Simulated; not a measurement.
# Ca2Sn2O6, a composed functional: a self-consistent calculation at fixed positions

Program: an electronic-structure code (development build), plane waves with its own PAW datasets. The cell is strained, with displaced atoms. It was generated, and needn't be a real material.

## Input

Lengths are in Å, energies in eV and positions fractional. Keys for the starting density, mixing and convergence are left out.

```yaml
crystal:
  lattice:
    - [2.604662, -1.82999, -4.671273]
    - [0.008803, 3.043555, -4.626209]
    - [3.518704, 1.786584, 4.630124]
  atoms:
    - { symbol: Ca, position: [0.368465, 0.40438, 0.111979] }
    - { symbol: Ca, position: [0.627983, 0.647692, 0.907061] }
    - { symbol: Sn, position: [0.139344, 0.150803, 0.446609] }
    - { symbol: Sn, position: [0.862862, 0.850434, 0.546115] }
    - { symbol: O, position: [0.538874, 0.968282, 0.697213] }
    - { symbol: O, position: [0.208491, 0.620642, 0.735112] }
    - { symbol: O, position: [0.940157, 0.215815, 0.694845] }
    - { symbol: O, position: [0.446847, 0.048156, 0.291145] }
    - { symbol: O, position: [0.7692, 0.427141, 0.277486] }
    - { symbol: O, position: [0.071647, 0.828374, 0.300118] }
kpoints:
  mp_grid: { grid: [4, 4, 4], shift: [0.5, 0.5, 0.5] }
magnetization:
  spin_polarized: false
scf:
  occupations: { method: fermi_dirac }
  lower_state_search: "off"
hamiltonian:
  pseudopotentials: { kind: paw }
  xc: { exchange: { b88: 0.49, rpw86: 0.51 }, correlation: lyp }
basis:
  ecutwfc: 420
```

## Result

- Free energy: -19205.8185 eV per cell, -1920.5818 eV per atom (its zero depends on the PAW datasets)
- Energy extrapolated to zero smearing: -19205.8185 eV per cell
- Valence electrons: 84
- k-points at the start of the run: 32
- Spin: not polarised

Electrons near each atom are the smooth valence density's integral over a sphere (radii in Å: Ca 1.40, Sn 1.40, O 0.95). The spheres may overlap, only waves up to 11 Å⁻¹ are summed, and the values aren't ionic charges.

| Atom | Electrons |
|---|---|
| Ca 1 | 8.70 |
| Ca 2 | 8.59 |
| Sn 3 | 13.24 |
| Sn 4 | 12.76 |
| O 5 | 5.72 |
| O 6 | 5.76 |
| O 7 | 5.78 |
| O 8 | 5.71 |
| O 9 | 5.74 |
| O 10 | 5.93 |

Long-wave Fourier components of the smooth valence density, as its integral over the cell times exp(-iG·r), in electrons:

| h k l | d, Å | Re | Im |
|---|---|---|---|
| 0 0 1 | 5.138 | -16.9 | -1.31 |
| 1 0 0 | 4.652 | 4.98 | -0.92 |
| 1 1 -1 | 4.643 | 5.25 | 1.84 |
| 0 1 0 | 4.514 | 7.24 | 1.93 |
| 1 1 0 | 4.109 | -3.92 | -1.50 |
| 0 1 -1 | 4.083 | -12.1 | 1.28 |
| 1 0 -1 | 4.071 | -12.8 | -1.07 |
| 1 0 1 | 3.046 | -22.5 | 0.71 |
| 1 1 -2 | 3.025 | -22.6 | 0.67 |
| 0 1 1 | 2.963 | -25.4 | 2.20 |
| 2 1 -1 | 2.826 | 11.9 | -0.24 |
| 1 2 -1 | 2.768 | 16.5 | -0.65 |
| 1 -1 0 | 2.760 | 11.4 | -0.37 |
| 0 1 -2 | 2.611 | 4.68 | -0.11 |

This state isn't known to be the ground state.
